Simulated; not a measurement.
# Ca4Au4Pb2, PBE: a self-consistent calculation at fixed positions

Program: an electronic-structure code (development build), plane waves with its own PAW datasets. The cell is strained, with displaced atoms. It was generated, and needn't be a real material.

## Input

Lengths are in Å, energies in eV and positions fractional. Keys for the starting density, mixing and convergence are left out.

```yaml
crystal:
  lattice:
    - [8.064715, 0.033487, 0.033756]
    - [0.033487, 8.0533, -0.018545]
    - [0.016065, -0.008826, 3.849791]
  atoms:
    - { symbol: Ca, position: [0.152548, 0.652724, 0.489385] }
    - { symbol: Ca, position: [0.316278, 0.177677, 0.529443] }
    - { symbol: Ca, position: [0.801691, 0.330107, 0.548553] }
    - { symbol: Ca, position: [0.678965, 0.843111, 0.495687] }
    - { symbol: Au, position: [0.64458, 0.141155, 0.001544] }
    - { symbol: Au, position: [0.874994, 0.618615, 0.004057] }
    - { symbol: Au, position: [0.384585, 0.870028, 0.002754] }
    - { symbol: Au, position: [0.115937, 0.374828, 0.969396] }
    - { symbol: Pb, position: [0.007735, 0.008738, 0.017507] }
    - { symbol: Pb, position: [0.489929, 0.510713, 0.013872] }
kpoints:
  mp_grid: { grid: [3, 3, 5], shift: [0.0, 0.5, 0.0] }
magnetization:
  spin_polarized: false
scf:
  occupations: { method: fermi_dirac }
  lower_state_search: "off"
hamiltonian:
  pseudopotentials: { kind: paw }
  xc: pbe
basis:
  ecutwfc: 420
```

## Result

- Free energy: -83683.9310 eV per cell, -8368.3931 eV per atom (its zero depends on the PAW datasets)
- Energy extrapolated to zero smearing: -83683.8250 eV per cell
- Valence electrons: 144
- k-points at the start of the run: 23
- Spin: not polarised

Electrons near each atom are the smooth valence density's integral over a sphere (radii in Å: Ca 1.40, Au 1.40, Pb 1.40). The spheres may overlap, only waves up to 11 Å⁻¹ are summed, and the values aren't ionic charges.

| Atom | Electrons |
|---|---|
| Ca 1 | 8.49 |
| Ca 2 | 8.46 |
| Ca 3 | 8.57 |
| Ca 4 | 8.46 |
| Au 5 | 17.89 |
| Au 6 | 17.89 |
| Au 7 | 17.82 |
| Au 8 | 17.91 |
| Pb 9 | 12.01 |
| Pb 10 | 12.02 |

Long-wave Fourier components of the smooth valence density, as its integral over the cell times exp(-iG·r), in electrons:

| h k l | d, Å | Re | Im |
|---|---|---|---|
| 1 0 0 | 8.064 | 2.13 | 2.59 |
| 0 1 0 | 8.053 | -2.79 | -2.29 |
| 1 1 0 | 5.722 | -14.8 | -0.79 |
| 1 -1 0 | 5.675 | -18.4 | 2.72 |
| 2 0 0 | 4.032 | 2.15 | -1.86 |
| 0 2 0 | 4.027 | 3.45 | -1.76 |
| 0 0 1 | 3.850 | 48.2 | 2.78 |
| 2 1 0 | 3.618 | -24.4 | 5.47 |
| 1 2 0 | 3.615 | 21.1 | -5.39 |
| 2 -1 0 | 3.594 | 19.5 | -6.62 |
| 1 -2 0 | 3.591 | -14.2 | 1.50 |
| 1 0 1 | 3.486 | 1.51 | 2.50 |
| 0 1 -1 | 3.479 | -6.44 | 1.95 |
| 0 1 1 | 3.467 | 4.14 | -2.51 |

This state isn't known to be the ground state.
